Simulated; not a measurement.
# B2Ta, HSE06: a self-consistent calculation at fixed positions

Program: an electronic-structure code (development build), plane waves with its own PAW datasets. The cell matches entry 1510842 of the Crystallography Open Database, at 1.031 times its volume per atom.

## Input

Lengths are in Å, energies in eV and positions fractional. Keys for the starting density, mixing and convergence are left out.

```yaml
crystal:
  lattice:
    - [3.091397, 0.0, 0.0]
    - [-1.545698, 2.67723, 0.0]
    - [0.0, 0.0, 3.326787]
  atoms:
    - { symbol: B, position: [0.3333, 0.6667, 0.5] }
    - { symbol: B, position: [0.6666, 0.3333, 0.5] }
    - { symbol: Ta, position: [0.0, 0.0, 0.0] }
kpoints:
  mp_grid: { grid: [4, 4, 4], shift: [0, 0, 0] }
magnetization:
  spin_polarized: false
scf:
  occupations: { method: cold, width: 0.0322 }
hamiltonian:
  pseudopotentials: { kind: paw }
  xc: hse06
basis:
  ecutwfc: 420
```

## Result

The hybrid ran on the mesh above. Its free energy and density were then corrected to a 7×7×5 mesh, by adding the change that a PBE run showed between the two meshes.

- Free energy: -10246.9082 eV per cell, -3415.6361 eV per atom (its zero depends on the PAW datasets)
- Valence electrons: 19
- k-points at the start of the run: 21
- Spin: not polarised

Electrons near each atom are the smooth valence density's integral over a sphere (radii in Å: B 1.15, Ta 1.40). The spheres may overlap, only waves up to 11 Å⁻¹ are summed, and the values aren't ionic charges.

| Atom | Electrons |
|---|---|
| B 1 | 3.46 |
| B 2 | 3.46 |
| Ta 3 | 11.58 |

Long-wave Fourier components of the smooth valence density, as its integral over the cell times exp(-iG·r), in electrons:

| h k l | d, Å | Re | Im |
|---|---|---|---|
| 0 0 1 | 3.327 | 4.15 | 0.00 |
| 0 1 0 | 2.677 | 4.46 | 0.00 |
| 1 0 0 | 2.677 | 4.45 | 0.00 |
| 1 -1 0 | 2.677 | 4.45 | 0.00 |
| 0 1 1 | 2.086 | 4.33 | 0.00 |
| 0 1 -1 | 2.086 | 4.33 | 0.00 |
| 1 0 1 | 2.086 | 4.33 | 0.00 |
| 1 0 -1 | 2.086 | 4.33 | 0.00 |
| 1 -1 1 | 2.086 | 4.33 | 0.00 |
| 1 -1 -1 | 2.086 | 4.33 | 0.00 |
| 0 0 2 | 1.663 | 2.56 | 0.00 |
| 1 1 0 | 1.546 | 1.84 | 0.00 |
| 1 -2 0 | 1.546 | 1.84 | 0.00 |
| 2 -1 0 | 1.546 | 1.85 | 0.00 |

This state isn't known to be the ground state.
